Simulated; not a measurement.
# Au6B3, a composed functional: a self-consistent calculation at fixed positions

Program: an electronic-structure code (development build), plane waves with its own PAW datasets. The cell is a known structure type with other elements put in, then strained and with its atoms displaced. It was generated, and needn't be a real material.

## Input

Lengths are in Å, energies in eV and positions fractional. Keys for the starting density, mixing and convergence are left out.

```yaml
crystal:
  lattice:
    - [3.414595, 5.633518, -0.152744]
    - [-3.243756, 5.534884, -0.106644]
    - [-0.024363, -0.079144, 3.393945]
  atoms:
    - { symbol: Au, position: [0.214017, 0.767801, 0.951797] }
    - { symbol: Au, position: [0.707765, 0.987199, 0.962321] }
    - { symbol: Au, position: [0.057423, 0.248363, 0.015887] }
    - { symbol: Au, position: [0.598613, 0.374245, 0.479673] }
    - { symbol: Au, position: [0.425579, 0.029802, 0.502917] }
    - { symbol: Au, position: [0.062433, 0.587943, 0.481856] }
    - { symbol: B, position: [0.356557, 0.377391, 0.029196] }
    - { symbol: B, position: [0.691699, 0.645805, 0.987359] }
    - { symbol: B, position: [0.966477, 0.972051, 0.470759] }
kpoints:
  mp_grid: { grid: [3, 3, 5], shift: [0.0, 0.0, 0.0] }
magnetization:
  spin_polarized: false
scf:
  occupations: { method: fermi_dirac, width: 0.0993 }
  lower_state_search: "off"
hamiltonian:
  pseudopotentials: { kind: paw }
  xc:
    exchange: { pbe: { weight: 1.0, kappa: 0.66, mu: 0.2054 } }
    correlation: lyp
basis:
  ecutwfc: 420
```

## Result

- Free energy: -79095.4448 eV per cell, -8788.3828 eV per atom (its zero depends on the PAW datasets)
- Energy extrapolated to zero smearing: -79095.3859 eV per cell
- Valence electrons: 123
- k-points at the start of the run: 23
- Spin: not polarised

Electrons near each atom are the smooth valence density's integral over a sphere (radii in Å: Au 1.40, B 1.15). The spheres may overlap, only waves up to 11 Å⁻¹ are summed, and the values aren't ionic charges.

| Atom | Electrons |
|---|---|
| Au 1 | 18.27 |
| Au 2 | 18.39 |
| Au 3 | 17.96 |
| Au 4 | 17.96 |
| Au 5 | 18.21 |
| Au 6 | 18.24 |
| B 7 | 2.76 |
| B 8 | 2.33 |
| B 9 | 2.73 |

Long-wave Fourier components of the smooth valence density, as its integral over the cell times exp(-iG·r), in electrons:

| h k l | d, Å | Re | Im |
|---|---|---|---|
| 1 0 0 | 5.792 | 1.87 | -9.28 |
| 0 1 0 | 5.643 | 8.12 | -4.25 |
| 1 1 0 | 5.578 | -3.40 | 14.5 |
| 0 0 1 | 3.391 | 0.62 | 2.24 |
| 1 -1 0 | 3.328 | -25.8 | -2.38 |
| 2 1 0 | 3.288 | -15.3 | -2.58 |
| 1 2 0 | 3.206 | -31.5 | 4.11 |
| 1 0 -1 | 2.973 | 16.3 | 0.25 |
| 1 1 -1 | 2.959 | 10.0 | -9.06 |
| 0 1 -1 | 2.922 | 21.2 | -0.82 |
| 2 0 0 | 2.896 | 6.98 | -26.9 |
| 0 1 1 | 2.891 | 10.5 | 9.62 |
| 1 0 1 | 2.882 | 17.1 | -2.39 |
| 1 1 1 | 2.840 | 5.42 | -5.35 |

This state isn't known to be the ground state.
